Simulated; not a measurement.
# Rb2Ga14, r2SCAN: a self-consistent calculation at fixed positions

Program: an electronic-structure code (development build), plane waves with its own PAW datasets. The cell is a crystal's, with a point defect. It was generated, and needn't be a real material.

## Input

Lengths are in Å, energies in eV and positions fractional. Keys for the starting density, mixing and convergence are left out.

```yaml
crystal:
  lattice:
    - [6.627955, -0.000435, 0.028673]
    - [-3.314354, 5.77818, 0.002723]
    - [-3.272748, 1.954614, 9.701875]
  atoms:
    - { symbol: Rb, position: [0.187098, 0.806849, 0.586078] }
    - { symbol: Ga, position: [0.80837, 0.201898, 0.409868] }
    - { symbol: Ga, position: [0.17892, 0.813964, 0.934768] }
    - { symbol: Ga, position: [0.177475, 0.422287, 0.953035] }
    - { symbol: Ga, position: [0.588257, 0.810488, 0.947572] }
    - { symbol: Ga, position: [0.833527, 0.184048, 0.053204] }
    - { symbol: Ga, position: [0.417844, 0.190919, 0.050861] }
    - { symbol: Ga, position: [0.817522, 0.561342, 0.056432] }
    - { symbol: Ga, position: [0.446136, 0.555507, 0.368457] }
    - { symbol: Ga, position: [0.554263, 0.454593, 0.637744] }
    - { symbol: Ga, position: [0.227134, 0.790135, 0.231734] }
    - { symbol: Ga, position: [0.229078, 0.196526, 0.226229] }
    - { symbol: Ga, position: [0.790526, 0.787986, 0.22841] }
    - { symbol: Ga, position: [0.768338, 0.20962, 0.762824] }
    - { symbol: Rb, position: [0.211226, 0.215822, 0.774897] }
    - { symbol: Ga, position: [0.781027, 0.78092, 0.766447] }
kpoints:
  mp_grid: { grid: [3, 3, 2], shift: [0.0, 0.0, 0.0] }
magnetization:
  spin_polarized: false
scf:
  occupations: { method: fermi_dirac }
  lower_state_search: "off"
hamiltonian:
  pseudopotentials: { kind: paw }
  xc: r2scan
basis:
  ecutwfc: 500
```

## Result

- Free energy: -59615.0063 eV per cell, -3725.9379 eV per atom (its zero depends on the PAW datasets)
- Energy extrapolated to zero smearing: -59614.9327 eV per cell
- Valence electrons: 200
- k-points at the start of the run: 10
- Spin: not polarised

Electrons near each atom are the smooth valence density's integral over a sphere (radii in Å: Rb 1.40, Ga 1.40). The spheres may overlap, only waves up to 11 Å⁻¹ are summed, and the values aren't ionic charges.

| Atom | Electrons |
|---|---|
| Rb 1 | 7.49 |
| Ga 2 | 11.49 |
| Ga 3 | 12.23 |
| Ga 4 | 12.28 |
| Ga 5 | 12.14 |
| Ga 6 | 12.21 |
| Ga 7 | 12.23 |
| Ga 8 | 12.14 |
| Ga 9 | 11.94 |
| Ga 10 | 12.08 |
| Ga 11 | 11.97 |
| Ga 12 | 12.01 |
| Ga 13 | 11.94 |
| Ga 14 | 11.99 |
| Rb 15 | 7.81 |
| Ga 16 | 12.05 |

Long-wave Fourier components of the smooth valence density, as the integral over the cell of the density times exp(-iG·r), in electrons:

| h k l | d, Å | Re | Im |
|---|---|---|---|
| 0 0 1 | 9.710 | 45.0 | -6.00 |
| 0 1 0 | 5.661 | -3.38 | 0.03 |
| 1 0 0 | 5.651 | -2.99 | 8.82 |
| 1 -1 -1 | 5.636 | -4.23 | 0.03 |
| 0 1 1 | 5.382 | 11.0 | -0.54 |
| 1 -1 0 | 5.356 | 13.2 | 0.96 |
| 1 0 -1 | 5.329 | 24.6 | -1.78 |
| 0 0 2 | 4.855 | -3.59 | 2.23 |
| 1 0 1 | 4.535 | -3.72 | -5.93 |
| 0 1 -1 | 4.513 | 5.58 | 4.96 |
| 1 -1 -2 | 4.503 | 7.58 | 11.4 |
| 0 1 2 | 4.115 | -21.2 | -7.06 |
| 1 -1 1 | 4.102 | -9.30 | -4.58 |
| 1 0 -2 | 4.071 | -11.4 | -4.01 |

This state isn't known to be the ground state.
